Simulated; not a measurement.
# Sr3As3Na3, PBE: a self-consistent calculation at fixed positions

Program: an electronic-structure code (development build), plane waves with its own PAW datasets. The cell is strained, with displaced atoms. It was generated, and needn't be a real material.

## Input

Lengths are in Å, energies in eV and positions fractional. Keys for the starting density, mixing and convergence are left out.

```yaml
crystal:
  lattice:
    - [3.814207, 6.603225, 0.046062]
    - [-3.939373, 6.67549, 0.059218]
    - [-0.007705, 0.035597, 4.527175]
  atoms:
    - { symbol: Sr, position: [0.581983, 0.400793, 0.51661] }
    - { symbol: Sr, position: [0.417151, 0.997182, 0.51177] }
    - { symbol: Sr, position: [0.005316, 0.594375, 0.505243] }
    - { symbol: As, position: [0.994086, 0.015628, 0.506767] }
    - { symbol: As, position: [0.341561, 0.328447, 0.012018] }
    - { symbol: As, position: [0.681784, 0.657334, 0.009416] }
    - { symbol: Na, position: [0.237267, 0.757414, 0.98108] }
    - { symbol: Na, position: [0.759767, 0.009249, 0.014302] }
    - { symbol: Na, position: [0.989859, 0.235845, 0.004886] }
kpoints:
  mp_grid: { grid: [3, 3, 4], shift: [0.5, 0.0, 0.0] }
magnetization:
  spin_polarized: false
scf:
  occupations: { method: fermi_dirac }
  lower_state_search: "off"
hamiltonian:
  pseudopotentials: { kind: paw }
  xc: pbe
basis:
  ecutwfc: 420
```

## Result

- Free energy: -29667.8971 eV per cell, -3296.4330 eV per atom (its zero depends on the PAW datasets)
- Energy extrapolated to zero smearing: -29667.8969 eV per cell
- Valence electrons: 102
- k-points at the start of the run: 19
- Spin: not polarised

Electrons near each atom are the smooth valence density's integral over a sphere (radii in Å: Sr 1.40, As 1.40, Na 1.40). The spheres may overlap, only waves up to 11 Å⁻¹ are summed, and the values aren't ionic charges.

| Atom | Electrons |
|---|---|
| Sr 1 | 8.07 |
| Sr 2 | 8.04 |
| Sr 3 | 8.05 |
| As 4 | 14.13 |
| As 5 | 14.10 |
| As 6 | 14.05 |
| Na 7 | 8.37 |
| Na 8 | 8.41 |
| Na 9 | 8.41 |

Long-wave Fourier components of the smooth valence density, as the integral over the cell of the density times exp(-iG·r), in electrons:

| h k l | d, Å | Re | Im |
|---|---|---|---|
| 0 1 0 | 6.750 | 3.69 | -2.52 |
| 1 0 0 | 6.641 | 3.90 | 1.75 |
| 1 1 0 | 6.638 | 4.75 | 1.33 |
| 0 0 1 | 4.527 | 15.4 | 0.23 |
| 1 -1 0 | 3.876 | 20.4 | 0.98 |
| 1 2 0 | 3.874 | 22.2 | -1.54 |
| 2 1 0 | 3.813 | 23.1 | -4.56 |
| 0 1 1 | 3.778 | -12.6 | 0.64 |
| 1 1 1 | 3.768 | -9.63 | 2.33 |
| 1 0 1 | 3.749 | -8.94 | 1.46 |
| 0 1 -1 | 3.741 | -10.5 | -0.24 |
| 1 0 -1 | 3.731 | -11.5 | 0.75 |
| 1 1 -1 | 3.713 | -10.8 | -1.85 |
| 0 2 0 | 3.375 | 2.41 | -4.11 |

This state isn't known to be the ground state.
